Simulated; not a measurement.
# S2Au2, HSE06: a self-consistent calculation at fixed positions

Program: an electronic-structure code (development build), plane waves with its own PAW datasets. The cell is a known structure type with other elements put in, at an estimated volume, with no exact symmetry. It was generated, and needn't be a real material.

## Input

Lengths are in Å, energies in eV and positions fractional. Keys for the starting density, mixing and convergence are left out.

```yaml
crystal:
  lattice:
    - [0.00056657, 3.62012833, 0.00268943]
    - [4.09127802, -1.80941882, 0.00434369]
    - [1.68542213, -0.00415181, -5.86763994]
  atoms:
    - { symbol: S, position: [0.215451, 0.365643, 0.23255] }
    - { symbol: S, position: [0.801815, 0.684667, 0.740869] }
    - { symbol: Au, position: [0.472853, 0.99636, 0.485127] }
    - { symbol: Au, position: [0.955499, 0.985926, 0.025556] }
kpoints:
  mp_grid: { grid: [2, 2, 1], shift: [0, 0, 0] }
magnetization:
  spin_polarized: false
scf:
  occupations: { method: methfessel_paxton, width: 0.0398 }
hamiltonian:
  pseudopotentials: { kind: paw }
  xc: hse06
basis:
  ecutwfc: 420
```

## Result

The hybrid ran on the mesh above. Its free energy and density were then corrected to a 6×5×3 mesh, by adding the change that a PBE run showed between the two meshes.

- Free energy: -28109.0358 eV per cell, -7027.2590 eV per atom (its zero depends on the PAW datasets)
- Valence electrons: 50
- k-points at the start of the run: 4
- Spin: not polarised

Electrons near each atom are the smooth valence density's integral over a sphere (radii in Å: S 1.32, Au 1.40). The spheres may overlap, only waves up to 11 Å⁻¹ are summed, and the values aren't ionic charges.

| Atom | Electrons |
|---|---|
| S 1 | 5.32 |
| S 2 | 5.25 |
| Au 3 | 17.77 |
| Au 4 | 17.90 |

Long-wave Fourier components of the smooth valence density, as its integral over the cell times exp(-iG·r), in electrons:

| h k l | d, Å | Re | Im |
|---|---|---|---|
| 0 0 1 | 5.870 | 0.15 | -4.14 |
| 0 1 0 | 3.934 | 24.3 | 2.13 |
| 0 1 1 | 3.784 | -5.77 | -2.17 |
| 1 0 0 | 3.290 | 1.33 | 1.25 |
| 1 -1 0 | 3.288 | 3.83 | 0.93 |
| 1 -1 -1 | 3.022 | 19.0 | 4.61 |
| 1 0 1 | 3.020 | 18.1 | 4.31 |
| 0 0 2 | 2.935 | 17.3 | -2.33 |
| 0 1 -1 | 2.918 | 3.62 | 2.63 |
| 0 1 2 | 2.741 | 23.1 | -0.27 |
| 1 0 -1 | 2.740 | 24.6 | 4.86 |
| 1 -1 1 | 2.736 | 24.3 | 3.48 |
| 1 -1 -2 | 2.328 | -3.09 | 4.87 |
| 1 0 2 | 2.325 | -0.29 | -3.59 |

This state isn't known to be the ground state.
